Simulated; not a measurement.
# Yb3NaIn3Ge2, r2SCAN: a self-consistent calculation at fixed positions

Program: an electronic-structure code (development build), plane waves with its own PAW datasets. The cell is a known structure type with other elements put in, at an estimated volume. It was generated, and needn't be a real material.

## Input

Lengths are in Å, energies in eV and positions fractional. Keys for the starting density, mixing and convergence are left out.

```yaml
crystal:
  lattice:
    - [7.279378, 0.0, 0.0]
    - [-3.639689, 6.30413, 0.0]
    - [0.0, 0.0, 4.39929]
  atoms:
    - { symbol: Yb, position: [0.4197, 0.0, 0.5] }
    - { symbol: Yb, position: [0.5803, 0.5803, 0.5] }
    - { symbol: Yb, position: [0.0, 0.4197, 0.5] }
    - { symbol: Na, position: [0.0, 0.0, 0.5] }
    - { symbol: In, position: [0.7512, 0.0, 0.0] }
    - { symbol: In, position: [0.2488, 0.2488, 0.0] }
    - { symbol: In, position: [0.0, 0.7512, 0.0] }
    - { symbol: Ge, position: [0.3333, 0.6667, 0.0] }
    - { symbol: Ge, position: [0.6667, 0.3333, 0.0] }
kpoints:
  mp_grid: { grid: [3, 3, 4], shift: [0.0, 0.0, 0.5] }
magnetization:
  spin_polarized: false
scf:
  occupations: { method: fermi_dirac }
  lower_state_search: standard
hamiltonian:
  pseudopotentials: { kind: paw }
  xc: r2scan
basis:
  ecutwfc: 500
```

## Result

- Free energy: -68351.6320 eV per cell, -7594.6258 eV per atom (its zero depends on the PAW datasets)
- Energy extrapolated to zero smearing: -68351.4693 eV per cell
- Valence electrons: 148
- k-points at the start of the run: 8
- Spin: not polarised

Electrons near each atom are the smooth valence density's integral over a sphere (radii in Å: Yb 1.40, Na 1.40, In 1.40, Ge 1.40). The spheres may overlap, only waves up to 11 Å⁻¹ are summed, and the values aren't ionic charges.

| Atom | Electrons |
|---|---|
| Yb 1 | 22.03 |
| Yb 2 | 22.04 |
| Yb 3 | 22.03 |
| Na 4 | 8.67 |
| In 5 | 11.57 |
| In 6 | 11.57 |
| In 7 | 11.57 |
| Ge 8 | 13.06 |
| Ge 9 | 13.06 |

Long-wave Fourier components of the smooth valence density, as its integral over the cell times exp(-iG·r), in electrons:

| h k l | d, Å | Re | Im |
|---|---|---|---|
| 1 0 0 | 6.304 | -9.24 | 0.00 |
| 0 1 0 | 6.304 | -9.24 | 0.00 |
| 1 -1 0 | 6.304 | -9.25 | 0.00 |
| 0 0 1 | 4.399 | -13.8 | 0.00 |
| 1 1 0 | 3.640 | -2.06 | -15.3 |
| 2 -1 0 | 3.640 | -2.06 | 15.3 |
| 1 -2 0 | 3.640 | -2.06 | -15.3 |
| 0 1 1 | 3.608 | 4.67 | 0.00 |
| 0 1 -1 | 3.608 | 4.67 | 0.00 |
| 1 0 1 | 3.608 | 4.67 | 0.00 |
| 1 0 -1 | 3.608 | 4.67 | 0.00 |
| 1 -1 1 | 3.608 | 4.66 | 0.00 |
| 1 -1 -1 | 3.608 | 4.66 | 0.00 |
| 2 0 0 | 3.152 | 23.7 | 0.00 |

This state isn't known to be the ground state.
